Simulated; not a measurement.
# La3Mg3Sb3, a composed functional: a self-consistent calculation at fixed positions

Program: an electronic-structure code (development build), plane waves with its own PAW datasets. The cell is a known structure type with other elements put in, then strained and with its atoms displaced. It was generated, and needn't be a real material.

## Input

Lengths are in Å, energies in eV and positions fractional. Keys for the starting density, mixing and convergence are left out.

```yaml
crystal:
  lattice:
    - [8.01448, -0.026143, -0.152165]
    - [-4.02988, 6.91673, 0.018167]
    - [-0.093064, -0.040901, 4.762127]
  atoms:
    - { symbol: La, position: [0.434288, 0.998528, 0.965457] }
    - { symbol: La, position: [0.576243, 0.582053, 0.988026] }
    - { symbol: La, position: [0.018518, 0.419819, 0.023368] }
    - { symbol: Mg, position: [0.752694, 0.003627, 0.492345] }
    - { symbol: Mg, position: [0.242217, 0.229148, 0.468077] }
    - { symbol: Mg, position: [0.005309, 0.744172, 0.492141] }
    - { symbol: Sb, position: [0.985312, 0.985277, 0.992173] }
    - { symbol: Sb, position: [0.676375, 0.343676, 0.491345] }
    - { symbol: Sb, position: [0.331127, 0.653108, 0.503651] }
kpoints:
  mp_grid: { grid: [3, 3, 4], shift: [0.5, 0.5, 0.5] }
magnetization:
  spin_polarized: false
scf:
  occupations: { method: fermi_dirac }
  lower_state_search: "off"
hamiltonian:
  pseudopotentials: { kind: paw }
  xc: { exchange: slater, correlation: pbe }
basis:
  ecutwfc: 420
```

## Result

- Free energy: -42541.4834 eV per cell, -4726.8315 eV per atom (its zero depends on the PAW datasets)
- Energy extrapolated to zero smearing: -42541.3717 eV per cell
- Valence electrons: 108
- k-points at the start of the run: 18
- Spin: not polarised

Electrons near each atom are the smooth valence density's integral over a sphere (radii in Å: La 1.40, Mg 1.40, Sb 1.40). The spheres may overlap, only waves up to 11 Å⁻¹ are summed, and the values aren't ionic charges.

| Atom | Electrons |
|---|---|
| La 1 | 8.15 |
| La 2 | 8.18 |
| La 3 | 8.18 |
| Mg 4 | 8.85 |
| Mg 5 | 8.84 |
| Mg 6 | 8.85 |
| Sb 7 | 13.10 |
| Sb 8 | 13.13 |
| Sb 9 | 13.18 |

Long-wave Fourier components of the smooth valence density, as its integral over the cell times exp(-iG·r), in electrons:

| h k l | d, Å | Re | Im |
|---|---|---|---|
| 1 -1 0 | 6.949 | 2.80 | 1.70 |
| 1 0 0 | 6.907 | 3.39 | 0.74 |
| 0 1 0 | 6.903 | 1.63 | 1.12 |
| 0 0 1 | 4.759 | -16.2 | -1.28 |
| 2 -1 0 | 4.005 | 17.9 | -5.03 |
| 1 -2 0 | 4.002 | 18.0 | 3.74 |
| 1 0 -1 | 3.998 | 8.13 | 2.85 |
| 1 1 0 | 3.978 | 17.1 | 6.44 |
| 1 -1 -1 | 3.973 | 9.56 | 2.46 |
| 0 1 -1 | 3.950 | 12.4 | -0.55 |
| 0 1 1 | 3.887 | 7.23 | 2.94 |
| 1 -1 1 | 3.882 | 9.66 | 0.74 |
| 1 0 1 | 3.844 | 7.36 | -1.52 |
| 2 -2 0 | 3.475 | 1.11 | -0.27 |

This state isn't known to be the ground state.
